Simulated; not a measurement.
# O8Cu2Re2, PBE +U: a self-consistent calculation at fixed positions

Program: an electronic-structure code (development build), plane waves with its own PAW datasets. The cell is a known structure type with other elements put in, then strained and with its atoms displaced. It was generated, and needn't be a real material.

## Input

Lengths are in Å, energies in eV and positions fractional. Keys for the starting density, mixing and convergence are left out.

```yaml
crystal:
  lattice:
    - [4.837008, 2.878231, 0.076268]
    - [4.893957, -2.971677, 0.028296]
    - [0.115159, -0.040413, -4.55157]
  atoms:
    - { symbol: O, position: [0.118685, 0.125934, 0.208071] }
    - { symbol: O, position: [0.876447, 0.867211, 0.787922] }
    - { symbol: Cu, position: [0.254659, 0.25543, 0.490955], spin: 1.0 }
    - { symbol: Cu, position: [0.742268, 0.748757, 0.49655], spin: 1.0 }
    - { symbol: O, position: [0.376736, 0.916505, 0.701259] }
    - { symbol: O, position: [0.08594, 0.617089, 0.291724] }
    - { symbol: O, position: [0.618251, 0.083514, 0.292636] }
    - { symbol: O, position: [0.926811, 0.370221, 0.705638] }
    - { symbol: O, position: [0.401315, 0.418772, 0.747679] }
    - { symbol: O, position: [0.58525, 0.592774, 0.249484] }
    - { symbol: Re, position: [0.777259, 0.223926, 0.999163], spin: 2.0 }
    - { symbol: Re, position: [0.222827, 0.773128, 0.004386], spin: 2.0 }
kpoints:
  mp_grid: { grid: [4, 4, 4], shift: [0.5, 0.5, 0.0] }
magnetization:
  spin_polarized: true
scf:
  occupations: { method: gaussian, width: 0.0989 }
hamiltonian:
  pseudopotentials: { kind: paw }
  xc: pbe
  hubbard:
    projectors: all-electron-ortho-atomic
    sites: [{ species: Cu, l: d, u: 5.38, j: 0.98 }]
basis:
  ecutwfc: 420
```

## Result

- Free energy: -39515.1790 eV per cell, -3292.9316 eV per atom (its zero depends on the PAW datasets)
- Energy extrapolated to zero smearing: -39515.1749 eV per cell
- Valence electrons: 116
- k-points at the start of the run: 32
- Spin: collinear
- Total spin moment of the cell: about 2.0 μB

Electrons near each atom are the smooth valence density's integral over a sphere (radii in Å: O 0.95, Cu 1.40, Re 1.40). The spheres may overlap, only waves up to 11 Å⁻¹ are summed, and the values aren't ionic charges. The spin moments are the program's own, from other spheres that don't overlap.

| Atom | Electrons | Spin moment, μB |
|---|---|---|
| O 1 | 5.72 | 0.04 |
| O 2 | 5.69 | 0.04 |
| Cu 3 | 19.56 | 0.68 |
| Cu 4 | 19.52 | 0.64 |
| O 5 | 5.63 | 0.14 |
| O 6 | 5.67 | 0.10 |
| O 7 | 5.66 | 0.11 |
| O 8 | 5.65 | 0.11 |
| O 9 | 5.59 | 0.10 |
| O 10 | 5.61 | 0.08 |
| Re 11 | 13.87 | -0.04 |
| Re 12 | 13.92 | -0.03 |

Long-wave Fourier components of the smooth valence density, as its integral over the cell times exp(-iG·r), in electrons:

| h k l | d, Å | Re | Im |
|---|---|---|---|
| 0 1 0 | 5.055 | 2.71 | 0.24 |
| 1 0 0 | 4.971 | 2.99 | -0.77 |
| 1 1 0 | 4.865 | -12.3 | 0.30 |
| 0 0 1 | 4.552 | -14.3 | -1.56 |
| 0 1 1 | 3.421 | 4.54 | -0.05 |
| 1 0 -1 | 3.369 | 5.81 | -0.26 |
| 1 1 1 | 3.348 | 48.9 | 0.87 |
| 0 1 -1 | 3.346 | 4.70 | 0.08 |
| 1 0 1 | 3.345 | 5.69 | 0.62 |
| 1 1 -1 | 3.300 | 48.7 | -0.63 |
| 1 -1 0 | 2.924 | 14.4 | 1.96 |
| 1 2 0 | 2.859 | -2.88 | -0.53 |
| 2 1 0 | 2.814 | -1.25 | -0.40 |
| 0 2 0 | 2.527 | -31.7 | 0.19 |

This state isn't known to be the ground state.
